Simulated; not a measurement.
# Tl3La, a composed functional: a self-consistent calculation at fixed positions

Program: an electronic-structure code (development build), plane waves with its own PAW datasets. The cell is a known structure type with other elements put in, then strained and with its atoms displaced. It was generated, and needn't be a real material.

## Input

Lengths are in Å, energies in eV and positions fractional. Keys for the starting density, mixing and convergence are left out.

```yaml
crystal:
  lattice:
    - [4.717958, -0.126045, -0.099179]
    - [-0.126045, 4.939178, -0.057196]
    - [-0.099179, -0.057196, 4.707672]
  atoms:
    - { symbol: Tl, position: [0.006452, 0.50024, 0.491569] }
    - { symbol: Tl, position: [0.511939, 0.99407, 0.504472] }
    - { symbol: Tl, position: [0.493257, 0.494457, 0.008447] }
    - { symbol: La, position: [0.997913, 0.002226, 0.008945] }
kpoints:
  mp_grid: { grid: [2, 2, 2], shift: [0, 0, 0] }
magnetization:
  spin_polarized: false
scf:
  occupations: { method: methfessel_paxton, width: 0.0919 }
hamiltonian:
  pseudopotentials: { kind: paw }
  xc:
    exchange: pbe
    correlation: pbe
    exx: { coeff: 0.262, omega: 0.297 }
basis:
  ecutwfc: 420
```

## Result

The hybrid ran on the mesh above. Its free energy and density were then corrected to a 4×4×4 mesh, by adding the change that a PBE run showed between the two meshes.

- Free energy: -40599.8844 eV per cell, -10149.9711 eV per atom (its zero depends on the PAW datasets)
- Valence electrons: 50
- k-points at the start of the run: 8
- Spin: not polarised

Electrons near each atom are the smooth valence density's integral over a sphere (radii in Å: Tl 1.40, La 1.40). The spheres may overlap, only waves up to 11 Å⁻¹ are summed, and the values aren't ionic charges.

| Atom | Electrons |
|---|---|
| Tl 1 | 11.33 |
| Tl 2 | 11.36 |
| Tl 3 | 11.34 |
| La 4 | 8.20 |

Long-wave Fourier components of the smooth valence density, as its integral over the cell times exp(-iG·r), in electrons:

| h k l | d, Å | Re | Im |
|---|---|---|---|
| 0 1 0 | 4.933 | -2.83 | -0.06 |
| 1 0 0 | 4.710 | -2.87 | 0.02 |
| 0 0 1 | 4.703 | -2.89 | -1.16 |
| 1 -1 0 | 3.500 | -3.01 | 1.41 |
| 0 1 -1 | 3.448 | -3.06 | -1.44 |
| 1 0 -1 | 3.402 | -3.03 | -0.04 |
| 0 1 1 | 3.362 | -3.14 | 0.14 |
| 1 1 0 | 3.320 | -3.12 | 1.20 |
| 1 0 1 | 3.259 | -3.17 | -0.98 |
| 1 -1 -1 | 2.827 | 22.8 | -0.45 |
| 1 -1 1 | 2.789 | 22.4 | -1.19 |
| 1 1 -1 | 2.775 | 22.2 | 0.34 |
| 1 1 1 | 2.654 | 20.9 | -0.36 |
| 0 2 0 | 2.466 | 18.8 | 0.69 |

This state isn't known to be the ground state.
